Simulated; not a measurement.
# CeZn, PBEsol: a self-consistent calculation at fixed positions

Program: an electronic-structure code (development build), plane waves with its own PAW datasets. The system is an isolated atom, molecule or cluster in a periodic box.

## Input

Lengths are in Å, energies in eV and positions fractional. Keys for the starting density, mixing and convergence are left out.

```yaml
crystal:
  lattice:
    - [11.617417, 0.0, 0.0]
    - [0.0, 12.08944, 0.0]
    - [0.0, 0.0, 14.067751]
  atoms:
    - { symbol: Ce, position: [0.026894, 0.478187, 0.024722] }
    - { symbol: Zn, position: [0.919013, 0.659252, 0.247317] }
kpoints:
  mp_grid: { grid: [1, 1, 1], shift: [0.0, 0.0, 0.0] }
magnetization:
  spin_polarized: false
scf:
  occupations: { method: fermi_dirac, width: 0.011 }
  lower_state_search: "off"
hamiltonian:
  pseudopotentials: { kind: paw }
  xc: pbesol
basis:
  ecutwfc: 420
```

## Result

- Free energy: -9758.5518 eV per cell, -4879.2759 eV per atom (its zero depends on the PAW datasets)
- Energy extrapolated to zero smearing: -9758.5244 eV per cell
- Valence electrons: 24
- k-points at the start of the run: 1
- Spin: not polarised

Electrons near each atom are the smooth valence density's integral over a sphere (radii in Å: Ce 1.40, Zn 1.40). The spheres may overlap, only waves up to 11 Å⁻¹ are summed, and the values aren't ionic charges.

| Atom | Electrons |
|---|---|
| Ce 1 | 9.20 |
| Zn 2 | 10.83 |

Long-wave Fourier components of the smooth valence density, as its integral over the cell times exp(-iG·r), in electrons:

| h k l | d, Å | Re | Im |
|---|---|---|---|
| 0 0 1 | 14.068 | 11.3 | -13.5 |
| 0 1 0 | 12.089 | -17.2 | 8.33 |
| 1 0 0 | 11.617 | 21.0 | 3.84 |
| 0 1 1 | 9.169 | -0.90 | 6.54 |
| 0 1 -1 | 9.169 | -19.7 | -9.03 |
| 1 0 1 | 8.958 | 15.6 | -13.2 |
| 1 0 -1 | 8.958 | 4.97 | 9.94 |
| 1 1 0 | 8.377 | -20.2 | 5.69 |
| 1 -1 0 | 8.377 | -10.4 | -8.27 |
| 1 1 1 | 7.197 | -4.41 | 11.7 |
| 1 1 -1 | 7.197 | -15.0 | -10.9 |
| 1 -1 1 | 7.197 | -19.8 | 4.79 |
| 1 -1 -1 | 7.197 | 1.55 | 0.55 |
| 0 0 2 | 7.034 | -1.97 | -3.32 |

This state isn't known to be the ground state.
